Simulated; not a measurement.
# PtCoF6, PBE +U: a self-consistent calculation at fixed positions

Program: an electronic-structure code (development build), plane waves with its own PAW datasets. The cell is strained, with displaced atoms. It was generated, and needn't be a real material.

## Input

Lengths are in Å, energies in eV and positions fractional. Keys for the starting density, mixing and convergence are left out.

```yaml
crystal:
  lattice:
    - [4.942105, 0.002555, -0.014414]
    - [-2.46884, 4.211927, -0.001918]
    - [-0.014746, -2.8185, 4.542879]
  atoms:
    - { symbol: Pt, position: [0.005027, 0.012378, 0.001507] }
    - { symbol: Co, position: [0.500315, 0.004525, 0.486344] }
    - { symbol: F, position: [0.256244, 0.902496, 0.777542] }
    - { symbol: F, position: [0.848645, 0.108342, 0.775083] }
    - { symbol: F, position: [0.620897, 0.494887, 0.740765] }
    - { symbol: F, position: [0.781134, 0.143062, 0.248887] }
    - { symbol: F, position: [0.109509, 0.890922, 0.239411] }
    - { symbol: F, position: [0.350901, 0.478222, 0.248109] }
kpoints:
  mp_grid: { grid: [5, 5, 4], shift: [0.0, 0.0, 0.5] }
magnetization:
  spin_polarized: true
scf:
  occupations: { method: fermi_dirac, width: 0.1121 }
hamiltonian:
  pseudopotentials: { kind: paw }
  xc: pbe
  hubbard:
    projectors: all-electron-ortho-atomic
    sites: [{ species: Co, l: d, u_eff: 5.3 }]
basis:
  ecutwfc: 420
```

## Result

- Free energy: -22491.6859 eV per cell, -2811.4607 eV per atom (its zero depends on the PAW datasets)
- Energy extrapolated to zero smearing: -22491.6859 eV per cell
- Valence electrons: 77
- k-points at the start of the run: 50
- Spin: collinear
- Total spin moment of the cell: about 3.0 μB

Electrons near each atom are the smooth valence density's integral over a sphere (radii in Å: Pt 1.40, Co 1.39, F 0.96). The spheres may overlap, only waves up to 11 Å⁻¹ are summed, and the values aren't ionic charges. The spin moments are the program's own, from other spheres that don't overlap.

| Atom | Electrons | Spin moment, μB |
|---|---|---|
| Pt 1 | 18.92 | 0.03 |
| Co 2 | 16.77 | 2.53 |
| F 3 | 6.82 | 0.02 |
| F 4 | 6.89 | 0.02 |
| F 5 | 6.78 | 0.03 |
| F 6 | 6.84 | 0.02 |
| F 7 | 6.86 | 0.03 |
| F 8 | 6.87 | 0.02 |

Eigenvalues of the Hubbard occupation matrices (spin up; spin down):

- Co 2 3d: 0.99 0.99 1.00 1.00 1.00; 0.04 0.08 0.10 0.99 0.99

Long-wave Fourier components of the smooth valence density, as the integral over the cell of the density times exp(-iG·r), in electrons:

| h k l | d, Å | Re | Im |
|---|---|---|---|
| 0 0 1 | 4.537 | 1.74 | -1.48 |
| 1 -1 0 | 4.070 | 0.87 | 0.15 |
| 1 0 0 | 4.061 | 0.33 | -0.09 |
| 0 1 -1 | 4.030 | 2.64 | -0.10 |
| 1 0 -1 | 3.626 | 32.2 | 1.13 |
| 1 -1 1 | 3.607 | 30.5 | 0.81 |
| 0 1 0 | 3.575 | 31.2 | -3.52 |
| 1 -1 -1 | 2.663 | 15.3 | 0.88 |
| 0 1 -2 | 2.653 | 15.8 | -3.74 |
| 1 0 1 | 2.651 | 17.0 | -2.90 |
| 2 -1 0 | 2.471 | 6.24 | -0.49 |
| 1 1 -1 | 2.443 | 8.61 | -1.76 |
| 1 -2 1 | 2.441 | 5.26 | 2.18 |
| 1 0 -2 | 2.302 | -3.70 | 0.74 |

This state isn't known to be the ground state.
